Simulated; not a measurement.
# As2Al2O9Rb2, a composed functional: a self-consistent calculation at fixed positions

Program: an electronic-structure code (development build), plane waves with its own PAW datasets. The cell is a known structure type with other elements put in, at an estimated volume. It was generated, and needn't be a real material.

## Input

Lengths are in Å, energies in eV and positions fractional. Keys for the starting density, mixing and convergence are left out.

```yaml
crystal:
  lattice:
    - [7.112843, 0.0, 0.0]
    - [-0.730489, 8.034534, 0.0]
    - [-1.549312, -1.612266, 4.407892]
  atoms:
    - { symbol: As, position: [0.8555, 0.2769, 0.1248] }
    - { symbol: As, position: [0.1445, 0.7231, 0.8752] }
    - { symbol: Al, position: [0.7241, 0.4694, 0.6738] }
    - { symbol: Al, position: [0.2759, 0.5306, 0.3262] }
    - { symbol: O, position: [0.79, 0.2812, 0.436] }
    - { symbol: O, position: [0.21, 0.7188, 0.564] }
    - { symbol: O, position: [0.772, 0.1098, 0.878] }
    - { symbol: O, position: [0.228, 0.8902, 0.122] }
    - { symbol: O, position: [0.762, 0.432, 0.041] }
    - { symbol: O, position: [0.238, 0.568, 0.959] }
    - { symbol: O, position: [0.913, 0.6721, 0.792] }
    - { symbol: O, position: [0.087, 0.3279, 0.208] }
    - { symbol: O, position: [0.5, 0.5, 0.5] }
    - { symbol: Rb, position: [0.7033, 0.8477, 0.2835] }
    - { symbol: Rb, position: [0.2967, 0.1523, 0.7165] }
kpoints:
  mp_grid: { grid: [3, 3, 4], shift: [0.5, 0.5, 0.5] }
magnetization:
  spin_polarized: false
scf:
  occupations: { method: fermi_dirac, width: 0.0108 }
  lower_state_search: "off"
hamiltonian:
  pseudopotentials: { kind: paw }
  xc: { exchange: { rpbe: 0.63, rpw86: 0.37 }, correlation: pbe }
basis:
  ecutwfc: 420
```

## Result

- Free energy: -22538.7076 eV per cell, -1502.5805 eV per atom (its zero depends on the PAW datasets)
- Energy extrapolated to zero smearing: -22538.7076 eV per cell
- Valence electrons: 108
- k-points at the start of the run: 18
- Spin: not polarised

Electrons near each atom are the smooth valence density's integral over a sphere (radii in Å: As 1.40, Al 1.40, O 0.95, Rb 1.40). The spheres may overlap, only waves up to 11 Å⁻¹ are summed, and the values aren't ionic charges.

| Atom | Electrons |
|---|---|
| As 1 | 19.06 |
| As 2 | 19.06 |
| Al 3 | 4.15 |
| Al 4 | 4.15 |
| O 5 | 5.84 |
| O 6 | 5.84 |
| O 7 | 6.17 |
| O 8 | 6.17 |
| O 9 | 6.02 |
| O 10 | 6.02 |
| O 11 | 6.06 |
| O 12 | 6.06 |
| O 13 | 5.93 |
| Rb 14 | 7.44 |
| Rb 15 | 7.44 |

Long-wave Fourier components of the smooth valence density, as its integral over the cell times exp(-iG·r), in electrons:

| h k l | d, Å | Re | Im |
|---|---|---|---|
| 0 1 0 | 7.546 | -15.2 | 0.00 |
| 1 0 0 | 6.615 | 20.8 | 0.00 |
| 1 -1 0 | 5.563 | -30.5 | 0.00 |
| 0 1 -1 | 4.547 | 15.7 | 0.00 |
| 1 1 0 | 4.540 | 23.1 | 0.00 |
| 1 0 -1 | 4.482 | 2.27 | 0.00 |
| 0 0 1 | 4.408 | 18.8 | 0.00 |
| 1 1 -1 | 4.272 | 27.1 | 0.00 |
| 0 2 0 | 3.773 | -24.0 | 0.00 |
| 1 -2 0 | 3.606 | -10.9 | 0.00 |
| 1 -1 -1 | 3.538 | -36.4 | 0.00 |
| 0 2 -1 | 3.526 | -36.4 | 0.00 |
| 1 -1 1 | 3.377 | -1.40 | 0.00 |
| 0 1 1 | 3.339 | -16.0 | 0.00 |

This state isn't known to be the ground state.
